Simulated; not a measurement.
# Tl2Au6Rb4, r2SCAN: a self-consistent calculation at fixed positions

Program: an electronic-structure code (development build), plane waves with its own PAW datasets. The cell matches entry 4302645 of the Crystallography Open Database, at 1.049 times its volume per atom.

## Input

Lengths are in Å, energies in eV and positions fractional. Keys for the starting density, mixing and convergence are left out.

```yaml
crystal:
  lattice:
    - [5.750373, 0.0, 0.0]
    - [0.0, 6.849524, 0.0]
    - [0.0, 0.0, 9.189563]
  atoms:
    - { symbol: Tl, position: [0.25, 0.5, 0.57444] }
    - { symbol: Tl, position: [0.75, 0.5, 0.42556] }
    - { symbol: Au, position: [0.25, 0.20949, 0.78478] }
    - { symbol: Au, position: [0.25, 0.79051, 0.78478] }
    - { symbol: Au, position: [0.75, 0.79051, 0.21522] }
    - { symbol: Au, position: [0.75, 0.20949, 0.21522] }
    - { symbol: Au, position: [0.0, 0.0, 0.0] }
    - { symbol: Au, position: [0.5, 0.0, 0.0] }
    - { symbol: Rb, position: [0.25, 0.0, 0.3741] }
    - { symbol: Rb, position: [0.75, 0.0, 0.6259] }
    - { symbol: Rb, position: [0.25, 0.5, 0.1328] }
    - { symbol: Rb, position: [0.75, 0.5, 0.8672] }
kpoints:
  mp_grid: { grid: [3, 3, 2], shift: [0.5, 0.0, 0.0] }
magnetization:
  spin_polarized: false
scf:
  occupations: { method: gaussian, width: 0.1722 }
  lower_state_search: "off"
hamiltonian:
  pseudopotentials: { kind: paw }
  xc: r2scan
basis:
  ecutwfc: 500
```

## Result

- Free energy: -115014.0898 eV per cell, -9584.5075 eV per atom (its zero depends on the PAW datasets)
- Energy extrapolated to zero smearing: -115014.0757 eV per cell
- Valence electrons: 176
- k-points at the start of the run: 8
- Spin: not polarised

Electrons near each atom are the smooth valence density's integral over a sphere (radii in Å: Tl 1.40, Au 1.40, Rb 1.40). The spheres may overlap, only waves up to 11 Å⁻¹ are summed, and the values aren't ionic charges.

| Atom | Electrons |
|---|---|
| Tl 1 | 11.32 |
| Tl 2 | 11.32 |
| Au 3 | 17.85 |
| Au 4 | 17.85 |
| Au 5 | 17.85 |
| Au 6 | 17.85 |
| Au 7 | 17.83 |
| Au 8 | 17.83 |
| Rb 9 | 7.46 |
| Rb 10 | 7.46 |
| Rb 11 | 7.46 |
| Rb 12 | 7.46 |

Long-wave Fourier components of the smooth valence density, as its integral over the cell times exp(-iG·r), in electrons:

| h k l | d, Å | Re | Im |
|---|---|---|---|
| 0 0 1 | 9.190 | 29.6 | 0.00 |
| 0 1 0 | 6.849 | 29.1 | 0.00 |
| 0 1 1 | 5.492 | 36.5 | 0.00 |
| 0 1 -1 | 5.492 | 36.5 | 0.00 |
| 1 0 1 | 4.875 | 52.0 | 0.00 |
| 1 0 -1 | 4.875 | -52.0 | 0.00 |
| 0 0 2 | 4.595 | -14.9 | 0.00 |
| 1 1 1 | 3.972 | 6.32 | 0.00 |
| 1 1 -1 | 3.972 | -6.32 | 0.00 |
| 1 -1 1 | 3.972 | 6.32 | 0.00 |
| 1 -1 -1 | 3.972 | -6.32 | 0.00 |
| 0 1 2 | 3.816 | 5.93 | 0.00 |
| 0 1 -2 | 3.816 | 5.93 | 0.00 |
| 1 0 2 | 3.590 | 9.45 | 0.00 |

This state isn't known to be the ground state.
